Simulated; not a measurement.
# Ag2S2Fe2O2, PBEsol with spin-orbit coupling: a self-consistent calculation at fixed positions

Program: an electronic-structure code (development build), plane waves with its own PAW datasets. The cell is a known structure type with other elements put in, at an estimated volume. It was generated, and needn't be a real material.

## Input

Lengths are in Å, energies in eV and positions fractional. Keys for the starting density, mixing and convergence are left out.

```yaml
crystal:
  lattice:
    - [4.018323, 0.0, 0.0]
    - [0.0, 4.018323, 0.0]
    - [0.0, 0.0, 9.089303]
  atoms:
    - { symbol: Ag, position: [0.75, 0.25, 0.5] }
    - { symbol: Ag, position: [0.25, 0.75, 0.5] }
    - { symbol: S, position: [0.25, 0.25, 0.3442] }
    - { symbol: S, position: [0.75, 0.75, 0.6558] }
    - { symbol: Fe, position: [0.25, 0.75, 0.0] }
    - { symbol: Fe, position: [0.75, 0.25, 0.0] }
    - { symbol: O, position: [0.25, 0.25, 0.9256] }
    - { symbol: O, position: [0.75, 0.75, 0.0744] }
kpoints:
  mp_grid: { grid: [5, 5, 2], shift: [0.0, 0.0, 0.0] }
magnetization:
  noncollinear: true
  spin_orbit: true
scf:
  occupations: { method: fermi_dirac, width: 0.0954 }
hamiltonian:
  pseudopotentials: { kind: paw_fr }
  xc: pbesol
total_charge: 1
basis:
  ecutwfc: 420
```

## Result

- Free energy: -26839.2822 eV per cell, -3354.9103 eV per atom (its zero depends on the PAW datasets)
- Energy extrapolated to zero smearing: -26839.0360 eV per cell
- Valence electrons: 93
- k-points at the start of the run: 12
- Spin: spinor wavefunctions, with every site's spin moment under 0.01 μB

Electrons near each atom are the smooth valence density's integral over a sphere (radii in Å: Ag 1.40, S 1.32, Fe 1.40, O 0.95). The spheres may overlap, only waves up to 11 Å⁻¹ are summed, and the values aren't ionic charges.

| Atom | Electrons |
|---|---|
| Ag 1 | 18.20 |
| Ag 2 | 18.20 |
| S 3 | 5.18 |
| S 4 | 5.18 |
| Fe 5 | 15.22 |
| Fe 6 | 15.22 |
| O 7 | 5.44 |
| O 8 | 5.44 |

Long-wave Fourier components of the smooth valence density, as its integral over the cell times exp(-iG·r), in electrons:

| h k l | d, Å | Re | Im |
|---|---|---|---|
| 0 0 1 | 9.089 | -1.30 | 0.00 |
| 0 0 2 | 4.545 | 61.0 | 0.00 |
| 0 1 1 | 3.675 | -1.13 | 0.00 |
| 0 1 -1 | 3.675 | 1.13 | 0.00 |
| 1 0 1 | 3.675 | -1.13 | 0.00 |
| 1 0 -1 | 3.675 | 1.13 | 0.00 |
| 0 0 3 | 3.030 | 3.86 | 0.00 |
| 0 1 2 | 3.010 | 11.8 | 0.00 |
| 0 1 -2 | 3.010 | -11.8 | 0.00 |
| 1 0 2 | 3.010 | 11.8 | 0.00 |
| 1 0 -2 | 3.010 | -11.8 | 0.00 |
| 1 1 0 | 2.841 | 33.0 | 0.00 |
| 1 -1 0 | 2.841 | -33.0 | 0.00 |
| 1 1 1 | 2.712 | -6.80 | 0.00 |

A later search on this cell and these settings reached a state 388 meV per atom lower, so the state above isn't the ground state.
